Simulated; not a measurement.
# Sb2F6, PBE: a self-consistent calculation at fixed positions

Program: an electronic-structure code (development build), plane waves with its own PAW datasets. The cell is a known structure type with other elements put in, then strained and with its atoms displaced. It was generated, and needn't be a real material.

## Input

Lengths are in Å, energies in eV and positions fractional. Keys for the starting density, mixing and convergence are left out.

```yaml
crystal:
  lattice:
    - [0.017094, 4.118562, 4.098798]
    - [4.086467, 0.025258, 4.090633]
    - [4.105262, 4.129192, 0.006463]
  atoms:
    - { symbol: Sb, position: [0.006386, 0.025064, 0.982489] }
    - { symbol: Sb, position: [0.480797, 0.527434, 0.509838] }
    - { symbol: F, position: [0.713003, 0.293905, 0.266528] }
    - { symbol: F, position: [0.280867, 0.694743, 0.286933] }
    - { symbol: F, position: [0.274937, 0.785051, 0.705654] }
    - { symbol: F, position: [0.69362, 0.275053, 0.74788] }
    - { symbol: F, position: [0.262697, 0.280943, 0.709325] }
    - { symbol: F, position: [0.707181, 0.750001, 0.274224] }
kpoints:
  mp_grid: { grid: [4, 4, 4], shift: [0.0, 0.5, 0.5] }
magnetization:
  spin_polarized: false
scf:
  occupations: { method: fermi_dirac, width: 0.116 }
  lower_state_search: "off"
hamiltonian:
  pseudopotentials: { kind: paw }
  xc: pbe
basis:
  ecutwfc: 420
```

## Result

- Free energy: -17814.7981 eV per cell, -2226.8498 eV per atom (its zero depends on the PAW datasets)
- Energy extrapolated to zero smearing: -17814.7849 eV per cell
- Valence electrons: 72
- k-points at the start of the run: 32
- Spin: not polarised

Electrons near each atom are the smooth valence density's integral over a sphere (radii in Å: Sb 1.40, F 0.96). The spheres may overlap, only waves up to 11 Å⁻¹ are summed, and the values aren't ionic charges.

| Atom | Electrons |
|---|---|
| Sb 1 | 12.98 |
| Sb 2 | 14.98 |
| F 3 | 6.78 |
| F 4 | 6.87 |
| F 5 | 6.83 |
| F 6 | 6.80 |
| F 7 | 6.82 |
| F 8 | 6.82 |

Long-wave Fourier components of the smooth valence density, as the integral over the cell of the density times exp(-iG·r), in electrons:

| h k l | d, Å | Re | Im |
|---|---|---|---|
| 1 1 1 | 4.749 | -2.90 | 0.14 |
| 0 0 1 | 4.739 | -6.52 | 1.71 |
| 1 0 0 | 4.723 | -7.98 | -2.34 |
| 0 1 0 | 4.710 | -4.64 | 0.03 |
| 1 0 1 | 4.111 | 34.4 | 5.00 |
| 1 1 0 | 4.091 | 33.3 | -2.96 |
| 0 1 1 | 4.087 | 33.7 | -1.80 |
| 1 1 2 | 2.911 | 6.69 | 0.52 |
| 2 1 1 | 2.905 | 7.55 | -4.88 |
| 0 1 -1 | 2.895 | 6.80 | -7.12 |
| 1 0 -1 | 2.892 | 7.36 | 2.38 |
| 1 2 1 | 2.891 | 6.44 | 1.61 |
| 1 -1 0 | 2.886 | 7.83 | 2.67 |
| 2 1 2 | 2.485 | 4.41 | 0.42 |

This state isn't known to be the ground state.
